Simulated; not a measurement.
# Sr3Sb4Li4, r2SCAN: a self-consistent calculation at fixed positions

Program: an electronic-structure code (development build), plane waves with its own PAW datasets. The cell is strained, with displaced atoms. It was generated, and needn't be a real material.

## Input

Lengths are in Å, energies in eV and positions fractional. Keys for the starting density, mixing and convergence are left out.

```yaml
crystal:
  lattice:
    - [-0.01588, 4.795026, 0.022818]
    - [0.013233, 0.035069, 7.342238]
    - [7.698106, 2.354207, -3.645736]
  atoms:
    - { symbol: Sr, position: [0.516984, 0.013722, 0.98902] }
    - { symbol: Sb, position: [0.99474, 0.298846, 0.011562] }
    - { symbol: Sb, position: [0.993811, 0.684744, 0.012765] }
    - { symbol: Sb, position: [0.284749, 0.213142, 0.422426] }
    - { symbol: Sb, position: [0.707352, 0.783201, 0.576124] }
    - { symbol: Sr, position: [0.349479, 0.638788, 0.262662] }
    - { symbol: Sr, position: [0.627382, 0.366145, 0.734083] }
    - { symbol: Li, position: [0.848116, 0.373342, 0.367779] }
    - { symbol: Li, position: [0.176459, 0.004385, 0.629208] }
    - { symbol: Li, position: [0.827163, 0.992847, 0.365464] }
    - { symbol: Li, position: [0.181669, 0.622714, 0.630212] }
kpoints:
  mp_grid: { grid: [4, 3, 3], shift: [0.0, 0.0, 0.0] }
magnetization:
  spin_polarized: false
scf:
  occupations: { method: fermi_dirac, width: 0.0241 }
  lower_state_search: "off"
hamiltonian:
  pseudopotentials: { kind: paw }
  xc: r2scan
basis:
  ecutwfc: 500
```

## Result

- Free energy: -37493.2652 eV per cell, -3408.4787 eV per atom (its zero depends on the PAW datasets)
- Energy extrapolated to zero smearing: -37493.2652 eV per cell
- Valence electrons: 102
- k-points at the start of the run: 19
- Spin: not polarised

Electrons near each atom are the smooth valence density's integral over a sphere (radii in Å: Sr 1.40, Sb 1.40, Li 1.40). The spheres may overlap, only waves up to 11 Å⁻¹ are summed, and the values aren't ionic charges.

| Atom | Electrons |
|---|---|
| Sr 1 | 8.06 |
| Sb 2 | 13.27 |
| Sb 3 | 13.23 |
| Sb 4 | 13.29 |
| Sb 5 | 13.30 |
| Sr 6 | 8.05 |
| Sr 7 | 8.02 |
| Li 8 | 2.79 |
| Li 9 | 2.72 |
| Li 10 | 2.74 |
| Li 11 | 2.73 |

Long-wave Fourier components of the smooth valence density, as its integral over the cell times exp(-iG·r), in electrons:

| h k l | d, Å | Re | Im |
|---|---|---|---|
| 0 0 1 | 7.713 | 2.64 | -1.73 |
| 0 1 0 | 6.639 | -4.53 | -0.94 |
| 0 1 -1 | 6.620 | -4.11 | -2.06 |
| 1 0 0 | 4.587 | 6.74 | 0.55 |
| 1 0 1 | 4.570 | 4.50 | -1.75 |
| 0 1 1 | 4.219 | -8.86 | -0.26 |
| 0 1 -2 | 4.204 | -10.3 | -3.46 |
| 1 1 0 | 4.032 | -20.8 | 0.29 |
| 1 -1 1 | 3.997 | -20.5 | 1.03 |
| 0 0 2 | 3.856 | 26.8 | -2.58 |
| 0 2 -1 | 3.671 | 16.0 | -4.39 |
| 1 1 -1 | 3.579 | 2.53 | 0.67 |
| 1 1 1 | 3.568 | 2.89 | 1.58 |
| 1 -1 0 | 3.560 | 2.05 | 0.73 |

This state isn't known to be the ground state.
